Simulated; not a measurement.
# CoS4Mo2, RPBE: a self-consistent calculation at fixed positions

Program: an electronic-structure code (development build), plane waves with its own PAW datasets. The cell is strained, with displaced atoms. It was generated, and needn't be a real material.

## Input

Lengths are in Å, energies in eV and positions fractional. Keys for the starting density, mixing and convergence are left out.

```yaml
crystal:
  lattice:
    - [-0.003343, 3.331964, -0.010849]
    - [3.630573, -1.686842, 5.128096]
    - [2.846929, 0.014183, -5.156213]
  atoms:
    - { symbol: Co, position: [0.02527, 0.975558, 0.967478] }
    - { symbol: S, position: [0.345061, 0.697637, 0.99686] }
    - { symbol: S, position: [0.66323, 0.275447, 0.996457] }
    - { symbol: S, position: [0.129721, 0.237818, 0.436192] }
    - { symbol: S, position: [0.907186, 0.797276, 0.582175] }
    - { symbol: Mo, position: [0.256722, 0.537038, 0.323594] }
    - { symbol: Mo, position: [0.728288, 0.500803, 0.70036] }
kpoints:
  mp_grid: { grid: [6, 3, 4], shift: [0.0, 0.0, 0.0] }
magnetization:
  spin_polarized: false
scf:
  occupations: { method: fermi_dirac }
  lower_state_search: "off"
hamiltonian:
  pseudopotentials: { kind: paw }
  xc: rpbe
basis:
  ecutwfc: 420
```

## Result

- Free energy: -18681.9862 eV per cell, -2668.8552 eV per atom (its zero depends on the PAW datasets)
- Energy extrapolated to zero smearing: -18681.9086 eV per cell
- Valence electrons: 69
- k-points at the start of the run: 38
- Spin: not polarised

Electrons near each atom are the smooth valence density's integral over a sphere (radii in Å: Co 1.39, S 1.32, Mo 1.40). The spheres may overlap, only waves up to 11 Å⁻¹ are summed, and the values aren't ionic charges.

| Atom | Electrons |
|---|---|
| Co 1 | 16.94 |
| S 2 | 5.67 |
| S 3 | 5.44 |
| S 4 | 5.70 |
| S 5 | 5.93 |
| Mo 6 | 13.00 |
| Mo 7 | 13.17 |

Long-wave Fourier components of the smooth valence density, as its integral over the cell times exp(-iG·r), in electrons:

| h k l | d, Å | Re | Im |
|---|---|---|---|
| 0 1 0 | 5.653 | -8.13 | 4.70 |
| 0 0 1 | 5.304 | 7.30 | 4.44 |
| 0 1 -1 | 5.141 | 21.4 | -1.31 |
| 0 1 1 | 3.230 | 15.2 | 3.50 |
| 1 -1 0 | 3.200 | 12.5 | -3.67 |
| 1 0 0 | 3.192 | 12.6 | -2.53 |
| 0 2 -1 | 3.120 | 10.7 | 0.15 |
| 0 1 -2 | 2.943 | 19.3 | -2.87 |
| 1 -1 1 | 2.906 | 20.8 | 0.39 |
| 1 0 -1 | 2.893 | 21.1 | -2.43 |
| 0 2 0 | 2.826 | 17.0 | 0.67 |
| 0 0 2 | 2.652 | 7.95 | 6.09 |
| 1 -1 -1 | 2.600 | -8.03 | -8.57 |
| 1 0 1 | 2.599 | -5.83 | 1.54 |

This state isn't known to be the ground state.
